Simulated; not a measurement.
# Re2Ni2Li2O8, PBE +U: a self-consistent calculation at fixed positions

Program: an electronic-structure code (development build), plane waves with its own PAW datasets. The cell is a known structure type with other elements put in, at an estimated volume. It was generated, and needn't be a real material.

## Input

Lengths are in Å, energies in eV and positions fractional. Keys for the starting density, mixing and convergence are left out.

```yaml
crystal:
  lattice:
    - [0.0, 5.74358074, 0.0]
    - [5.58738634, 0.0, 0.0]
    - [2.79369317, 2.87179037, -4.32498485]
  atoms:
    - { symbol: Re, position: [0.637, 0.387, 0.226] }
    - { symbol: Re, position: [0.363, 0.613, 0.774] }
    - { symbol: Ni, position: [0.0, 0.0, 0.0] }
    - { symbol: Ni, position: [0.5, 0.0, 0.0] }
    - { symbol: Li, position: [0.0, 0.0, 0.5] }
    - { symbol: Li, position: [0.0, 0.5, 0.5] }
    - { symbol: O, position: [0.285, 0.275, 0.45] }
    - { symbol: O, position: [0.765, 0.275, 0.45] }
    - { symbol: O, position: [0.715, 0.725, 0.55] }
    - { symbol: O, position: [0.235, 0.725, 0.55] }
    - { symbol: O, position: [0.25, 0.23, 0.0] }
    - { symbol: O, position: [0.25, 0.77, 0.0] }
    - { symbol: O, position: [0.75, 0.23, 0.0] }
    - { symbol: O, position: [0.75, 0.77, 0.0] }
kpoints:
  mp_grid: { grid: [4, 4, 4], shift: [0.0, 0.0, 0.5] }
magnetization:
  spin_polarized: true
scf:
  occupations: { method: gaussian, width: 0.0828 }
hamiltonian:
  pseudopotentials: { kind: paw }
  xc: pbe
  hubbard:
    projectors: all-electron-ortho-atomic
    sites:
      - { species: Ni, l: d, u_eff: 3.92 }
      - { species: Re, l: d, u_eff: 1.41 }
basis:
  ecutwfc: 420
```

## Result

- Free energy: -38354.5012 eV per cell, -2739.6072 eV per atom (its zero depends on the PAW datasets)
- Energy extrapolated to zero smearing: -38354.4930 eV per cell
- Valence electrons: 120
- k-points at the start of the run: 32 (the crystal's symmetry wasn't imposed)
- Spin: collinear
- Total spin moment of the cell: about 0.0 μB

Electrons near each atom are the smooth valence density's integral over a sphere (radii in Å: Re 1.40, Ni 1.38, Li 1.40, O 0.95). The spheres may overlap, only waves up to 11 Å⁻¹ are summed, and the values aren't ionic charges. The spin moments are the program's own, from other spheres that don't overlap.

| Atom | Electrons | Spin moment, μB |
|---|---|---|
| Re 1 | 15.82 | -0.31 |
| Re 2 | 15.82 | -0.31 |
| Ni 3 | 18.24 | 0.88 |
| Ni 4 | 18.24 | 0.88 |
| Li 5 | 3.36 | -0.01 |
| Li 6 | 3.36 | -0.01 |
| O 7 | 5.89 | -0.05 |
| O 8 | 5.89 | -0.05 |
| O 9 | 5.89 | -0.05 |
| O 10 | 5.89 | -0.05 |
| O 11 | 5.86 | -0.01 |
| O 12 | 5.86 | -0.01 |
| O 13 | 5.86 | -0.01 |
| O 14 | 5.86 | -0.01 |

Long-wave Fourier components of the smooth valence density, as its integral over the cell times exp(-iG·r), in electrons:

| h k l | d, Å | Re | Im |
|---|---|---|---|
| 1 0 0 | 4.785 | -11.4 | 0.00 |
| 1 0 1 | 4.785 | 11.4 | 0.00 |
| 0 1 0 | 4.693 | 14.0 | 0.00 |
| 0 1 1 | 4.693 | 14.0 | 0.00 |
| 0 0 1 | 4.325 | 30.7 | 0.00 |
| 1 1 0 | 2.939 | 15.9 | 0.00 |
| 1 1 2 | 2.939 | -15.9 | 0.00 |
| 1 -1 1 | 2.939 | -15.9 | 0.00 |
| 1 -1 -1 | 2.939 | 15.9 | 0.00 |
| 2 0 1 | 2.872 | 7.82 | 0.00 |
| 0 2 1 | 2.794 | 38.2 | 0.00 |
| 1 0 2 | 2.577 | 14.2 | 0.00 |
| 1 0 -1 | 2.577 | -14.2 | 0.00 |
| 0 1 2 | 2.562 | 41.6 | 0.00 |

This state isn't known to be the ground state.
